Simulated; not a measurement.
# Si4, a composed functional: a self-consistent calculation at fixed positions

Program: an electronic-structure code (development build), plane waves with its own PAW datasets. The cell matches entry 4507226 of the Crystallography Open Database, at 0.999 times its volume per atom.

## Input

Lengths are in Å, energies in eV and positions fractional. Keys for the starting density, mixing and convergence are left out.

```yaml
crystal:
  lattice:
    - [0.0, 2.714431, 2.714431]
    - [2.714431, 0.0, 2.714431]
    - [2.714431, 2.714431, 0.0]
  atoms:
    - { symbol: Si, position: [0.0, 0.0, 0.0] }
    - { symbol: Si, position: [0.5, 0.0, 0.0] }
    - { symbol: Si, position: [0.0, 0.0, 0.5] }
    - { symbol: Si, position: [0.0, 0.5, 0.0] }
kpoints:
  mp_grid: { grid: [6, 6, 6], shift: [0.0, 0.0, 0.0] }
magnetization:
  spin_polarized: false
scf:
  occupations: { method: fermi_dirac }
  lower_state_search: "off"
hamiltonian:
  pseudopotentials: { kind: paw }
  xc: { exchange: rpbe, correlation: lda }
basis:
  ecutwfc: 420
```

## Result

- Free energy: -2588.2395 eV per cell, -647.0599 eV per atom (its zero depends on the PAW datasets)
- Energy extrapolated to zero smearing: -2588.2199 eV per cell
- Valence electrons: 16
- k-points at the start of the run: 16
- Spin: not polarised

Electrons near each atom are the smooth valence density's integral over a sphere (radii in Å: Si 1.40). The spheres may overlap, only waves up to 11 Å⁻¹ are summed, and the values aren't ionic charges.

| Atom | Electrons |
|---|---|
| Si 1 | 6.30 |
| Si 2 | 6.30 |
| Si 3 | 6.30 |
| Si 4 | 6.30 |

Long-wave Fourier components of the smooth valence density, as its integral over the cell times exp(-iG·r), in electrons:

| h k l | d, Å | Re | Im |
|---|---|---|---|
| 0 0 1 | 3.134 | 2.86 | 0.00 |
| 0 1 0 | 3.134 | 2.86 | 0.00 |
| 1 0 0 | 3.134 | 2.86 | 0.00 |
| 1 1 1 | 3.134 | -2.86 | 0.00 |
| 1 1 2 | 1.919 | -0.26 | 0.00 |
| 1 -1 0 | 1.919 | 0.26 | 0.00 |
| 0 1 -1 | 1.919 | 0.26 | 0.00 |
| 1 0 -1 | 1.919 | 0.26 | 0.00 |
| 1 2 1 | 1.919 | -0.26 | 0.00 |
| 2 1 1 | 1.919 | -0.26 | 0.00 |
| 0 2 1 | 1.637 | -0.48 | 0.00 |
| 1 2 2 | 1.637 | -0.48 | 0.00 |
| 1 -1 1 | 1.637 | 0.48 | 0.00 |
| 1 -1 -1 | 1.637 | 0.48 | 0.00 |

This state isn't known to be the ground state.
